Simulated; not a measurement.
# HgSe2, PBE: a self-consistent calculation at fixed positions

Program: an electronic-structure code (development build), plane waves with its own PAW datasets. The cell is a known structure type with other elements put in, then strained and with its atoms displaced. It was generated, and needn't be a real material.

## Input

Lengths are in Å, energies in eV and positions fractional. Keys for the starting density, mixing and convergence are left out.

```yaml
crystal:
  lattice:
    - [-0.063107, 3.227786, 3.411987]
    - [3.27886, -0.034306, 3.383186]
    - [3.096576, 3.016702, 0.147977]
  atoms:
    - { symbol: Hg, position: [0.922029, 0.04379, 0.00369] }
    - { symbol: Se, position: [0.228228, 0.298971, 0.283916] }
    - { symbol: Se, position: [0.708381, 0.691499, 0.81751] }
kpoints:
  mp_grid: { grid: [5, 5, 5], shift: [0.5, 0.0, 0.5] }
magnetization:
  spin_polarized: false
scf:
  occupations: { method: fermi_dirac }
  lower_state_search: "off"
hamiltonian:
  pseudopotentials: { kind: paw }
  xc: pbe
basis:
  ecutwfc: 420
```

## Result

- Free energy: -24749.6594 eV per cell, -8249.8865 eV per atom (its zero depends on the PAW datasets)
- Energy extrapolated to zero smearing: -24749.6181 eV per cell
- Valence electrons: 52
- k-points at the start of the run: 63
- Spin: not polarised

Electrons near each atom are the smooth valence density's integral over a sphere (radii in Å: Hg 1.40, Se 1.40). The spheres may overlap, only waves up to 11 Å⁻¹ are summed, and the values aren't ionic charges.

| Atom | Electrons |
|---|---|
| Hg 1 | 18.69 |
| Se 2 | 14.93 |
| Se 3 | 14.95 |

Long-wave Fourier components of the smooth valence density, as its integral over the cell times exp(-iG·r), in electrons:

| h k l | d, Å | Re | Im |
|---|---|---|---|
| 1 0 0 | 3.843 | 11.5 | 6.61 |
| 0 1 0 | 3.794 | 5.93 | -4.20 |
| 1 1 1 | 3.732 | 21.3 | 2.10 |
| 0 0 1 | 3.513 | 16.3 | -1.12 |
| 1 1 0 | 3.318 | -7.54 | -1.96 |
| 0 1 1 | 3.210 | -8.53 | 2.40 |
| 1 0 1 | 3.129 | -10.6 | 8.48 |
| 1 2 1 | 2.354 | 24.3 | -1.66 |
| 2 1 1 | 2.344 | 24.3 | 7.97 |
| 1 -1 0 | 2.334 | 24.0 | 9.63 |
| 1 0 -1 | 2.263 | 23.1 | 13.1 |
| 0 1 -1 | 2.214 | 23.3 | 3.00 |
| 1 1 2 | 2.158 | 23.6 | -5.02 |
| 2 2 1 | 2.023 | -2.71 | 1.73 |

This state isn't known to be the ground state.
